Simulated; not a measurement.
# Tl4Zr2Se6, PBEsol: a self-consistent calculation at fixed positions

Program: an electronic-structure code (development build), plane waves with its own PAW datasets. The cell is a known structure type with other elements put in, then strained and with its atoms displaced. It was generated, and needn't be a real material.

## Input

Lengths are in Å, energies in eV and positions fractional. Keys for the starting density, mixing and convergence are left out.

```yaml
crystal:
  lattice:
    - [8.117157, -0.03112, -0.018867]
    - [-0.014802, 3.892822, 0.000129]
    - [-1.395245, 0.005604, 10.51724]
  atoms:
    - { symbol: Tl, position: [0.047021, 0.215358, 0.654486] }
    - { symbol: Tl, position: [0.959462, 0.752593, 0.339916] }
    - { symbol: Tl, position: [0.726096, 0.229758, 0.015158] }
    - { symbol: Tl, position: [0.255197, 0.72365, 0.999563] }
    - { symbol: Zr, position: [0.405139, 0.28495, 0.344587] }
    - { symbol: Zr, position: [0.578092, 0.75248, 0.644948] }
    - { symbol: Se, position: [0.143386, 0.27141, 0.216653] }
    - { symbol: Se, position: [0.874157, 0.735766, 0.795698] }
    - { symbol: Se, position: [0.45664, 0.254227, 0.793012] }
    - { symbol: Se, position: [0.540988, 0.8011, 0.225665] }
    - { symbol: Se, position: [0.696899, 0.200488, 0.511815] }
    - { symbol: Se, position: [0.299724, 0.772363, 0.491689] }
kpoints:
  mp_grid: { grid: [3, 5, 2], shift: [0.0, 0.5, 0.0] }
magnetization:
  spin_polarized: false
scf:
  occupations: { method: cold, width: 0.271 }
  lower_state_search: "off"
hamiltonian:
  pseudopotentials: { kind: paw }
  xc: pbesol
basis:
  ecutwfc: 420
```

## Result

- Free energy: -85994.6727 eV per cell, -7166.2227 eV per atom (its zero depends on the PAW datasets)
- Energy extrapolated to zero smearing: -85994.6727 eV per cell
- Valence electrons: 172
- k-points at the start of the run: 16
- Spin: not polarised

Electrons near each atom are the smooth valence density's integral over a sphere (radii in Å: Tl 1.40, Zr 1.40, Se 1.40). The spheres may overlap, only waves up to 11 Å⁻¹ are summed, and the values aren't ionic charges.

| Atom | Electrons |
|---|---|
| Tl 1 | 11.20 |
| Tl 2 | 11.21 |
| Tl 3 | 11.15 |
| Tl 4 | 11.14 |
| Zr 5 | 10.17 |
| Zr 6 | 9.99 |
| Se 7 | 15.20 |
| Se 8 | 14.98 |
| Se 9 | 15.00 |
| Se 10 | 15.08 |
| Se 11 | 15.16 |
| Se 12 | 15.19 |

Long-wave Fourier components of the smooth valence density, as its integral over the cell times exp(-iG·r), in electrons:

| h k l | d, Å | Re | Im |
|---|---|---|---|
| 0 0 1 | 10.514 | -18.9 | -2.07 |
| 1 0 0 | 8.044 | -16.4 | -2.94 |
| 1 0 -1 | 6.846 | 22.4 | -0.43 |
| 1 0 1 | 6.012 | -13.1 | 1.67 |
| 0 0 2 | 5.257 | -15.7 | 1.78 |
| 1 0 -2 | 4.698 | -7.03 | 1.74 |
| 1 0 2 | 4.153 | -3.14 | 1.72 |
| 2 0 0 | 4.022 | 3.46 | -1.59 |
| 2 0 -1 | 3.936 | 12.2 | -2.74 |
| 0 1 0 | 3.893 | 6.62 | 0.20 |
| 0 1 1 | 3.651 | -3.52 | -2.12 |
| 0 1 -1 | 3.651 | -8.85 | -0.64 |
| 2 0 1 | 3.599 | -21.6 | 3.90 |
| 1 -1 0 | 3.514 | -6.63 | 3.85 |

This state isn't known to be the ground state.
